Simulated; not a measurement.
# Nb2Ir2, PBE: a self-consistent calculation at fixed positions

Program: an electronic-structure code (development build), plane waves with its own PAW datasets. The cell matches entry 1537841 of the Crystallography Open Database, at 0.988 times its volume per atom.

## Input

Lengths are in Å, energies in eV and positions fractional. Keys for the starting density, mixing and convergence are left out.

```yaml
crystal:
  lattice:
    - [4.010285, 0.0, 0.0]
    - [0.0, 4.010285, 0.0]
    - [0.0, 0.0, 3.842982]
  atoms:
    - { symbol: Nb, position: [0.0, 0.5, 0.5] }
    - { symbol: Nb, position: [0.5, 0.0, 0.5] }
    - { symbol: Ir, position: [0.5, 0.5, 0.0] }
    - { symbol: Ir, position: [0.0, 0.0, 0.0] }
kpoints:
  mp_grid: { grid: [5, 5, 5], shift: [0.5, 0.5, 0.5] }
magnetization:
  spin_polarized: false
scf:
  occupations: { method: fermi_dirac }
  lower_state_search: "off"
hamiltonian:
  pseudopotentials: { kind: paw }
  xc: pbe
basis:
  ecutwfc: 420
```

## Result

- Free energy: -32977.3105 eV per cell, -8244.3276 eV per atom (its zero depends on the PAW datasets)
- Energy extrapolated to zero smearing: -32977.2555 eV per cell
- Valence electrons: 60
- k-points at the start of the run: 18
- Spin: not polarised

Electrons near each atom are the smooth valence density's integral over a sphere (radii in Å: Nb 1.40, Ir 1.40). The spheres may overlap, only waves up to 11 Å⁻¹ are summed, and the values aren't ionic charges.

| Atom | Electrons |
|---|---|
| Nb 1 | 11.62 |
| Nb 2 | 11.62 |
| Ir 3 | 16.22 |
| Ir 4 | 16.22 |

Long-wave Fourier components of the smooth valence density, as its integral over the cell times exp(-iG·r), in electrons:

| h k l | d, Å | Re | Im |
|---|---|---|---|
| 0 0 1 | 3.843 | 7.13 | 0.00 |
| 1 1 0 | 2.836 | 6.09 | 0.00 |
| 1 -1 0 | 2.836 | 6.09 | 0.00 |
| 1 1 1 | 2.282 | 23.4 | 0.00 |
| 1 1 -1 | 2.282 | 23.4 | 0.00 |
| 1 -1 1 | 2.282 | 23.4 | 0.00 |
| 1 -1 -1 | 2.282 | 23.4 | 0.00 |
| 0 2 0 | 2.005 | 18.7 | 0.00 |
| 2 0 0 | 2.005 | 18.7 | 0.00 |
| 0 0 2 | 1.921 | 17.3 | 0.00 |
| 0 2 1 | 1.778 | 3.17 | 0.00 |
| 0 2 -1 | 1.778 | 3.17 | 0.00 |
| 2 0 1 | 1.778 | 3.17 | 0.00 |
| 2 0 -1 | 1.778 | 3.17 | 0.00 |

This state isn't known to be the ground state.
